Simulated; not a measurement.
# CuC2N2S2, r2SCAN with spin-orbit coupling: a self-consistent calculation at fixed positions

Program: an electronic-structure code (development build), plane waves with its own PAW datasets. The cell matches entry 1559345 of the Crystallography Open Database, at 0.970 times its volume per atom.

## Input

Lengths are in Å, energies in eV and positions fractional. Keys for the starting density, mixing and convergence are left out.

```yaml
crystal:
  lattice:
    - [3.876916, 0.0, 0.0]
    - [1.643964, 5.135521, 0.0]
    - [0.516053, 1.094072, 5.884142]
  atoms:
    - { symbol: Cu, position: [0.0, 0.0, 0.0], spin: 1, spin_axis: [0.08591, 0.18213, 0.97952] }
    - { symbol: C, position: [0.22451, 0.51547, 0.78756] }
    - { symbol: C, position: [0.77549, 0.48453, 0.21244] }
    - { symbol: "N", position: [0.84415, 0.28463, 0.15861] }
    - { symbol: "N", position: [0.15585, 0.71537, 0.84139] }
    - { symbol: S, position: [0.32667, 0.22294, 0.71543] }
    - { symbol: S, position: [0.67333, 0.77706, 0.28457] }
kpoints:
  mp_grid: { grid: [5, 4, 3], shift: [0.5, 0.5, 0.5] }
magnetization:
  noncollinear: true
  spin_orbit: true
scf:
  occupations: { method: gaussian, width: 0.0106 }
hamiltonian:
  pseudopotentials: { kind: paw_fr }
  xc: r2scan
basis:
  ecutwfc: 500
```

## Result

- Free energy: -9711.6775 eV per cell, -1387.3825 eV per atom (its zero depends on the PAW datasets)
- Energy extrapolated to zero smearing: -9711.6775 eV per cell
- Valence electrons: 49
- k-points at the start of the run: 30
- Spin: spinor wavefunctions
- Total spin moment of the cell: about (0.1, 0.2, 1.0) μB

Electrons near each atom are the smooth valence density's integral over a sphere (radii in Å: Cu 1.40, C 1.06, N 1.02, S 1.32). The spheres may overlap, only waves up to 11 Å⁻¹ are summed, and the values aren't ionic charges. The spin moments are the program's own, under a smooth weight round each atom that overlaps its neighbours', so an atom can show some of a neighbour's spin and they needn't add up to the total.

| Atom | Electrons | Spin moment (x, y, z), μB |
|---|---|---|
| Cu 1 | 18.90 | 0.05, 0.10, 0.52 |
| C 2 | 4.98 | 0.00, 0.01, 0.04 |
| C 3 | 4.98 | 0.00, 0.01, 0.04 |
| N 4 | 5.49 | 0.01, 0.02, 0.12 |
| N 5 | 5.49 | 0.01, 0.02, 0.12 |
| S 6 | 5.66 | 0.01, 0.02, 0.11 |
| S 7 | 5.66 | 0.01, 0.02, 0.11 |

Long-wave Fourier components of the smooth valence density, as the integral over the cell of the density times exp(-iG·r), in electrons:

| h k l | d, Å | Re | Im |
|---|---|---|---|
| 0 0 1 | 5.884 | 21.8 | 0.00 |
| 0 1 0 | 5.049 | 10.3 | 0.00 |
| 0 1 1 | 4.233 | 14.0 | 0.00 |
| 1 0 0 | 3.691 | 17.7 | 0.00 |
| 0 1 -1 | 3.526 | 13.5 | 0.00 |
| 1 1 0 | 3.514 | 14.1 | 0.00 |
| 1 1 1 | 3.243 | 7.96 | 0.00 |
| 1 0 1 | 3.165 | 31.7 | 0.00 |
| 1 0 -1 | 3.090 | 3.54 | 0.00 |
| 0 0 2 | 2.942 | 3.30 | 0.00 |
| 1 1 -1 | 2.832 | 26.7 | 0.00 |
| 0 1 2 | 2.772 | 9.77 | 0.00 |
| 1 -1 0 | 2.633 | 10.2 | 0.00 |
| 0 2 0 | 2.525 | 7.86 | 0.00 |

This state isn't known to be the ground state.
